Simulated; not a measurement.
# Cu4S8Y4, a composed functional: a self-consistent calculation at fixed positions

Program: an electronic-structure code (development build), plane waves with its own PAW datasets. The cell is strained, with displaced atoms. It was generated, and needn't be a real material.

## Input

Lengths are in Å, energies in eV and positions fractional. Keys for the starting density, mixing and convergence are left out.

```yaml
crystal:
  lattice:
    - [13.766127, 0.11938, -0.075959]
    - [0.035329, 4.047106, 0.014698]
    - [-0.035519, 0.023225, 6.268123]
  atoms:
    - { symbol: Cu, position: [0.446559, 0.264172, 0.377491] }
    - { symbol: Cu, position: [0.070195, 0.75281, 0.89988] }
    - { symbol: Cu, position: [0.94782, 0.229237, 0.095393] }
    - { symbol: Cu, position: [0.552969, 0.756953, 0.611734] }
    - { symbol: S, position: [0.464973, 0.253943, 0.76893] }
    - { symbol: S, position: [0.048309, 0.757511, 0.265939] }
    - { symbol: S, position: [0.962677, 0.247264, 0.735046] }
    - { symbol: S, position: [0.533038, 0.752271, 0.239095] }
    - { symbol: "Y", position: [0.140085, 0.217543, 0.479337] }
    - { symbol: "Y", position: [0.358624, 0.746904, 0.994984] }
    - { symbol: "Y", position: [0.627173, 0.225684, 0.001655] }
    - { symbol: "Y", position: [0.86309, 0.734578, 0.510626] }
    - { symbol: S, position: [0.299095, 0.275135, 0.22896] }
    - { symbol: S, position: [0.215798, 0.727327, 0.738971] }
    - { symbol: S, position: [0.803847, 0.24328, 0.256488] }
    - { symbol: S, position: [0.704817, 0.761369, 0.763551] }
kpoints:
  mp_grid: { grid: [2, 5, 3], shift: [0.5, 0.0, 0.5] }
magnetization:
  spin_polarized: false
scf:
  occupations: { method: fermi_dirac }
  lower_state_search: "off"
hamiltonian:
  pseudopotentials: { kind: paw }
  xc: { exchange: r2scan, correlation: pbesol }
basis:
  ecutwfc: 500
```

## Result

- Free energy: -49304.8836 eV per cell, -3081.5552 eV per atom (its zero depends on the PAW datasets)
- Energy extrapolated to zero smearing: -49304.8836 eV per cell
- Valence electrons: 168
- k-points at the start of the run: 15
- Spin: not polarised

Electrons near each atom are the smooth valence density's integral over a sphere (radii in Å: Cu 1.40, S 1.32, Y 1.40). The spheres may overlap, only waves up to 11 Å⁻¹ are summed, and the values aren't ionic charges.

| Atom | Electrons |
|---|---|
| Cu 1 | 18.53 |
| Cu 2 | 18.45 |
| Cu 3 | 18.54 |
| Cu 4 | 18.49 |
| S 5 | 5.49 |
| S 6 | 5.49 |
| S 7 | 5.46 |
| S 8 | 5.51 |
| Y 9 | 8.75 |
| Y 10 | 8.85 |
| Y 11 | 8.75 |
| Y 12 | 8.75 |
| S 13 | 5.57 |
| S 14 | 5.54 |
| S 15 | 5.49 |
| S 16 | 5.49 |

Long-wave Fourier components of the smooth valence density, as its integral over the cell times exp(-iG·r), in electrons:

| h k l | d, Å | Re | Im |
|---|---|---|---|
| 1 0 0 | 13.764 | -1.50 | -3.36 |
| 2 0 0 | 6.882 | 49.2 | -2.10 |
| 0 0 1 | 6.268 | 3.34 | -0.81 |
| 1 0 -1 | 5.729 | 28.1 | -2.13 |
| 1 0 1 | 5.680 | 25.0 | -2.16 |
| 2 0 -1 | 4.660 | -26.6 | 0.72 |
| 2 0 1 | 4.608 | 27.6 | -3.76 |
| 3 0 0 | 4.588 | -5.92 | -0.18 |
| 0 1 0 | 4.047 | 2.79 | 0.36 |
| 1 1 0 | 3.901 | 4.85 | 1.54 |
| 1 -1 0 | 3.864 | 1.27 | 2.61 |
| 3 0 -1 | 3.722 | 47.2 | -0.71 |
| 3 0 1 | 3.682 | 40.6 | -1.50 |
| 2 1 0 | 3.515 | 32.2 | -7.28 |

This state isn't known to be the ground state.
